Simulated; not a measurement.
# Fe3As3Mn3, r2SCAN: a self-consistent calculation at fixed positions

Program: an electronic-structure code (development build), plane waves with its own PAW datasets. The cell is strained, with displaced atoms. It was generated, and needn't be a real material.

## Input

Lengths are in Å, energies in eV and positions fractional. Keys for the starting density, mixing and convergence are left out.

```yaml
crystal:
  lattice:
    - [6.066608, -0.10073, 0.017928]
    - [-3.120539, 5.219035, 0.044682]
    - [0.010145, 0.035052, 3.411763]
  atoms:
    - { symbol: Fe, position: [0.25859, 0.00178, 0.981767] }
    - { symbol: Fe, position: [0.751945, 0.754163, 0.993032] }
    - { symbol: Fe, position: [0.008716, 0.272865, 0.989809] }
    - { symbol: As, position: [0.33994, 0.677591, 0.984843] }
    - { symbol: As, position: [0.678804, 0.347194, 0.987519] }
    - { symbol: As, position: [0.004214, 0.999048, 0.521754] }
    - { symbol: Mn, position: [0.593923, 0.00179, 0.495588] }
    - { symbol: Mn, position: [0.416606, 0.416732, 0.513009] }
    - { symbol: Mn, position: [0.005106, 0.591614, 0.510113] }
kpoints:
  mp_grid: { grid: [4, 4, 5], shift: [0.0, 0.0, 0.0] }
magnetization:
  spin_polarized: false
scf:
  occupations: { method: methfessel_paxton, width: 0.0115 }
  lower_state_search: "off"
hamiltonian:
  pseudopotentials: { kind: paw }
  xc: r2scan
basis:
  ecutwfc: 500
```

## Result

- Free energy: -39759.2832 eV per cell, -4417.6981 eV per atom (its zero depends on the PAW datasets)
- Energy extrapolated to zero smearing: -39759.2832 eV per cell
- Valence electrons: 138
- k-points at the start of the run: 42
- Spin: not polarised

Electrons near each atom are the smooth valence density's integral over a sphere (radii in Å: Fe 1.40, As 1.40, Mn 1.40). The spheres may overlap, only waves up to 11 Å⁻¹ are summed, and the values aren't ionic charges.

| Atom | Electrons |
|---|---|
| Fe 1 | 16.48 |
| Fe 2 | 16.57 |
| Fe 3 | 16.44 |
| As 4 | 14.96 |
| As 5 | 14.89 |
| As 6 | 15.10 |
| Mn 7 | 14.81 |
| Mn 8 | 14.78 |
| Mn 9 | 14.90 |

Long-wave Fourier components of the smooth valence density, as the integral over the cell of the density times exp(-iG·r), in electrons:

| h k l | d, Å | Re | Im |
|---|---|---|---|
| 1 -1 0 | 5.308 | 3.06 | -0.11 |
| 0 1 0 | 5.166 | 3.12 | 1.52 |
| 1 0 0 | 5.155 | 4.85 | -0.05 |
| 0 0 1 | 3.411 | 14.1 | 7.50 |
| 1 -2 0 | 3.039 | 5.65 | -3.93 |
| 2 -1 0 | 3.032 | 4.13 | 2.80 |
| 1 1 0 | 2.952 | 3.26 | -4.34 |
| 1 -1 -1 | 2.876 | -3.80 | -1.41 |
| 0 1 1 | 2.874 | -2.58 | 0.50 |
| 1 0 1 | 2.866 | 0.18 | 1.36 |
| 1 -1 1 | 2.863 | -1.84 | 1.33 |
| 1 0 -1 | 2.824 | -2.90 | -1.28 |
| 0 1 -1 | 2.820 | -2.69 | 0.23 |
| 2 -2 0 | 2.654 | 7.72 | -1.92 |

This state isn't known to be the ground state. Spin polarisation was switched off, and a magnetic state may lie much lower.
